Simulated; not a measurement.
# Ba2H2Br2, PBE: a self-consistent calculation at fixed positions

Program: an electronic-structure code (development build), plane waves with its own PAW datasets. The cell is a known structure type with other elements put in, then strained and with its atoms displaced. It was generated, and needn't be a real material.

## Input

Lengths are in Å, energies in eV and positions fractional. Keys for the starting density, mixing and convergence are left out.

```yaml
crystal:
  lattice:
    - [4.505683, -0.137404, -0.070252]
    - [-0.137404, 4.272938, 0.002005]
    - [-0.120389, 0.003435, 7.659182]
  atoms:
    - { symbol: Ba, position: [0.02615, 0.513221, 0.162487] }
    - { symbol: Ba, position: [0.495572, 0.950565, 0.836183] }
    - { symbol: H, position: [0.000174, 0.935363, 0.002025] }
    - { symbol: H, position: [0.474074, 0.484399, 0.980986] }
    - { symbol: Br, position: [0.005686, 0.54575, 0.646702] }
    - { symbol: Br, position: [0.520924, 0.950502, 0.314832] }
kpoints:
  mp_grid: { grid: [4, 4, 3], shift: [0.0, 0.0, 0.5] }
magnetization:
  spin_polarized: false
scf:
  occupations: { method: fermi_dirac }
  lower_state_search: "off"
hamiltonian:
  pseudopotentials: { kind: paw }
  xc: pbe
basis:
  ecutwfc: 420
```

## Result

- Free energy: -17504.9200 eV per cell, -2917.4867 eV per atom (its zero depends on the PAW datasets)
- Energy extrapolated to zero smearing: -17504.9200 eV per cell
- Valence electrons: 36
- k-points at the start of the run: 26
- Spin: not polarised

Electrons near each atom are the smooth valence density's integral over a sphere (radii in Å: Ba 1.40, H 0.66, Br 1.40). The spheres may overlap, only waves up to 11 Å⁻¹ are summed, and the values aren't ionic charges.

| Atom | Electrons |
|---|---|
| Ba 1 | 7.42 |
| Ba 2 | 7.41 |
| H 3 | 0.69 |
| H 4 | 0.69 |
| Br 5 | 6.11 |
| Br 6 | 6.12 |

Long-wave Fourier components of the smooth valence density, as the integral over the cell of the density times exp(-iG·r), in electrons:

| h k l | d, Å | Re | Im |
|---|---|---|---|
| 0 0 1 | 7.656 | 4.33 | -0.60 |
| 1 0 0 | 4.497 | -0.02 | -0.84 |
| 0 1 0 | 4.267 | -0.36 | 5.18 |
| 1 0 -1 | 3.932 | -0.97 | 0.68 |
| 0 0 2 | 3.828 | -6.66 | -0.84 |
| 1 0 1 | 3.826 | -0.80 | -2.20 |
| 0 1 -1 | 3.728 | 1.32 | -1.21 |
| 0 1 1 | 3.726 | -0.07 | 1.32 |
| 1 -1 0 | 3.197 | -11.9 | 1.68 |
| 1 1 0 | 3.003 | -10.6 | 0.64 |
| 1 -1 -1 | 2.973 | -0.30 | -0.05 |
| 1 0 -2 | 2.961 | 2.00 | 10.9 |
| 1 -1 1 | 2.927 | 1.91 | 0.63 |
| 1 0 2 | 2.871 | 0.49 | -10.3 |

This state isn't known to be the ground state.
